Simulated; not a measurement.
# BiNaF6, a composed functional: a self-consistent calculation at fixed positions

Program: an electronic-structure code (development build), plane waves with its own PAW datasets. The cell is a known structure type with other elements put in, at an estimated volume, with no exact symmetry. It was generated, and needn't be a real material.

## Input

Lengths are in Å, energies in eV and positions fractional. Keys for the starting density, mixing and convergence are left out.

```yaml
crystal:
  lattice:
    - [5.55218242, -0.05848096, 0.03449486]
    - [-2.82673694, 4.76420284, 0.06113294]
    - [0.06564343, -3.07299596, 5.02582875]
  atoms:
    - { symbol: Bi, position: [0.004557, 0.00787, 0.008225] }
    - { symbol: Na, position: [0.485303, 0.006565, 0.498806] }
    - { symbol: F, position: [0.391743, 0.21389, 0.243296] }
    - { symbol: F, position: [0.019812, 0.423259, 0.237637] }
    - { symbol: F, position: [0.812587, 0.835576, 0.240274] }
    - { symbol: F, position: [0.592511, 0.786907, 0.770417] }
    - { symbol: F, position: [0.968532, 0.575142, 0.76815] }
    - { symbol: F, position: [0.188307, 0.153465, 0.760361] }
kpoints:
  mp_grid: { grid: [4, 5, 4], shift: [0.0, 0.5, 0.5] }
magnetization:
  spin_polarized: false
scf:
  occupations: { method: fermi_dirac, width: 0.0148 }
hamiltonian:
  pseudopotentials: { kind: paw }
  xc:
    exchange: { pbe: { weight: 1.0, kappa: 1.265, mu: 0.2577 } }
    correlation: { lda: 1.0 }
basis:
  ecutwfc: 420
```

## Result

- Free energy: -19019.8288 eV per cell, -2377.4786 eV per atom (its zero depends on the PAW datasets)
- Energy extrapolated to zero smearing: -19019.8288 eV per cell
- Valence electrons: 66
- k-points at the start of the run: 40
- Spin: not polarised

Electrons near each atom are the smooth valence density's integral over a sphere (radii in Å: Bi 1.40, Na 1.40, F 0.96). The spheres may overlap, only waves up to 11 Å⁻¹ are summed, and the values aren't ionic charges.

| Atom | Electrons |
|---|---|
| Bi 1 | 13.12 |
| Na 2 | 8.14 |
| F 3 | 6.71 |
| F 4 | 6.69 |
| F 5 | 6.71 |
| F 6 | 6.67 |
| F 7 | 6.69 |
| F 8 | 6.72 |

Long-wave Fourier components of the smooth valence density, as the integral over the cell of the density times exp(-iG·r), in electrons:

| h k l | d, Å | Re | Im |
|---|---|---|---|
| 0 0 1 | 5.076 | 6.56 | -0.67 |
| 1 -1 0 | 4.615 | 10.4 | -1.31 |
| 1 0 0 | 4.565 | 10.2 | -1.03 |
| 0 1 -1 | 4.477 | 10.0 | 0.65 |
| 0 1 0 | 4.080 | 15.6 | -0.60 |
| 1 -1 1 | 4.070 | 15.5 | 0.60 |
| 1 0 -1 | 3.977 | 15.3 | 1.63 |
| 1 0 1 | 3.010 | 16.8 | -0.06 |
| 1 -1 -1 | 2.999 | 16.0 | 2.07 |
| 0 1 -2 | 2.919 | 16.8 | 0.15 |
| 2 -1 0 | 2.775 | -0.66 | -0.11 |
| 1 -2 1 | 2.768 | 0.05 | 1.78 |
| 1 1 -1 | 2.718 | -0.59 | -0.73 |
| 0 1 1 | 2.600 | -5.97 | 0.32 |

This state isn't known to be the ground state.
